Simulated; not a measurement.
# P2K4Be, r2SCAN: a self-consistent calculation at fixed positions

Program: an electronic-structure code (development build), plane waves with its own PAW datasets. The cell is strained, with displaced atoms. It was generated, and needn't be a real material.

## Input

Lengths are in Å, energies in eV and positions fractional. Keys for the starting density, mixing and convergence are left out.

```yaml
crystal:
  lattice:
    - [5.769353, 0.086223, 0.101235]
    - [-2.810006, 4.810315, -0.006269]
    - [0.101987, -3.158843, 8.2831]
  atoms:
    - { symbol: P, position: [0.092135, 0.161241, 0.240591] }
    - { symbol: P, position: [0.923396, 0.84827, 0.763231] }
    - { symbol: K, position: [0.397092, 0.768905, 0.135393] }
    - { symbol: K, position: [0.61175, 0.246747, 0.863185] }
    - { symbol: K, position: [0.218646, 0.423263, 0.622213] }
    - { symbol: K, position: [0.802872, 0.575856, 0.378604] }
    - { symbol: Be, position: [0.000751, 0.003273, 0.000598] }
kpoints:
  mp_grid: { grid: [4, 4, 2], shift: [0.5, 0.5, 0.5] }
magnetization:
  spin_polarized: false
scf:
  occupations: { method: fermi_dirac, width: 0.0189 }
  lower_state_search: "off"
hamiltonian:
  pseudopotentials: { kind: paw }
  xc: r2scan
basis:
  ecutwfc: 500
```

## Result

- Free energy: -7785.1546 eV per cell, -1112.1649 eV per atom (its zero depends on the PAW datasets)
- Energy extrapolated to zero smearing: -7785.1546 eV per cell
- Valence electrons: 48
- k-points at the start of the run: 16
- Spin: not polarised

Electrons near each atom are the smooth valence density's integral over a sphere (radii in Å: P 1.39, K 1.40, Be 1.31). The spheres may overlap, only waves up to 11 Å⁻¹ are summed, and the values aren't ionic charges.

| Atom | Electrons |
|---|---|
| P 1 | 4.46 |
| P 2 | 4.47 |
| K 3 | 7.83 |
| K 4 | 7.83 |
| K 5 | 7.84 |
| K 6 | 7.84 |
| Be 7 | 2.17 |

Long-wave Fourier components of the smooth valence density, as the integral over the cell of the density times exp(-iG·r), in electrons:

| h k l | d, Å | Re | Im |
|---|---|---|---|
| 0 0 1 | 8.308 | 1.32 | 0.06 |
| 1 0 0 | 4.962 | 0.68 | -0.27 |
| 1 -1 0 | 4.782 | 1.55 | -0.50 |
| 0 1 -1 | 4.746 | 2.36 | 0.40 |
| 1 0 -1 | 4.595 | -6.83 | 0.60 |
| 1 -1 1 | 4.587 | -4.91 | 0.74 |
| 0 1 0 | 4.548 | -5.87 | -0.21 |
| 0 0 2 | 4.154 | -6.80 | 0.14 |
| 1 0 1 | 3.989 | -8.04 | 0.02 |
| 1 -1 -1 | 3.809 | -7.04 | -0.61 |
| 0 1 -2 | 3.796 | -8.47 | 0.74 |
| 1 -1 2 | 3.529 | 17.4 | -0.39 |
| 0 1 1 | 3.507 | 16.9 | -0.26 |
| 1 0 -2 | 3.469 | 16.2 | -0.91 |

This state isn't known to be the ground state.
